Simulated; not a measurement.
# Ru2Ge4, LDA: a self-consistent calculation at fixed positions

Program: an electronic-structure code (development build), plane waves with its own PAW datasets. The system is an isolated atom, molecule or cluster in a periodic box.

## Input

Lengths are in Å, energies in eV and positions fractional. Keys for the starting density, mixing and convergence are left out.

```yaml
crystal:
  lattice:
    - [15.540502, 0.0, 0.0]
    - [0.0, 15.061968, 0.0]
    - [0.0, 0.0, 14.091107]
  atoms:
    - { symbol: Ru, position: [0.506911613, 0.522269977, 0.482825204], spin: 3.3 }
    - { symbol: Ge, position: [0.369304361, 0.568310963, 0.408599939] }
    - { symbol: Ge, position: [0.488918691, 0.367048092, 0.523544451] }
    - { symbol: Ge, position: [0.644254302, 0.528137473, 0.39233729] }
    - { symbol: Ge, position: [0.529028225, 0.632951908, 0.60766271] }
    - { symbol: Ru, position: [0.355745698, 0.409830401, 0.447685982], spin: -3.3 }
kpoints:
  mp_grid: { grid: [1, 1, 1], shift: [0.0, 0.0, 0.0] }
magnetization:
  spin_polarized: true
scf:
  occupations: { method: cold, width: 0.0301 }
  lower_state_search: "off"
hamiltonian:
  pseudopotentials: { kind: paw }
  xc: lda
basis:
  ecutwfc: 420
```

## Result

- Free energy: -28365.9257 eV per cell, -4727.6543 eV per atom (its zero depends on the PAW datasets)
- Valence electrons: 88
- Spin: collinear
- Total spin moment of the cell: about 0.0 μB

Electrons near each atom are the smooth valence density's integral over a sphere (radii in Å: Ru 1.40, Ge 1.40). The spheres may overlap, only waves up to 11 Å⁻¹ are summed, and the values aren't ionic charges. The spin moments are the program's own, from other spheres that don't overlap.

| Atom | Electrons | Spin moment, μB |
|---|---|---|
| Ru 1 | 15.15 | -0.12 |
| Ge 2 | 12.75 | 0.09 |
| Ge 3 | 12.82 | 0.09 |
| Ge 4 | 12.51 | 0.13 |
| Ge 5 | 12.54 | 0.11 |
| Ru 6 | 14.90 | -0.93 |

Long-wave Fourier components of the smooth valence density, as its integral over the cell times exp(-iG·r), in electrons:

| h k l | d, Å | Re | Im |
|---|---|---|---|
| 1 0 0 | 15.540 | -70.4 | -9.33 |
| 0 1 0 | 15.062 | -73.1 | 1.96 |
| 0 0 1 | 14.091 | -76.7 | -12.1 |
| 1 1 0 | 10.816 | 50.9 | 4.84 |
| 1 -1 0 | 10.816 | 64.4 | 9.21 |
| 1 0 1 | 10.439 | 58.0 | 14.3 |
| 1 0 -1 | 10.439 | 65.8 | 5.13 |
| 0 1 1 | 10.290 | 61.2 | 14.9 |
| 0 1 -1 | 10.290 | 66.3 | -12.6 |
| 1 1 1 | 8.580 | -39.3 | -15.1 |
| 1 1 -1 | 8.580 | -50.1 | -0.97 |
| 1 -1 1 | 8.580 | -57.4 | -13.5 |
| 1 -1 -1 | 8.580 | -56.3 | -0.41 |
| 2 0 0 | 7.770 | 32.4 | 10.6 |

This state isn't known to be the ground state.
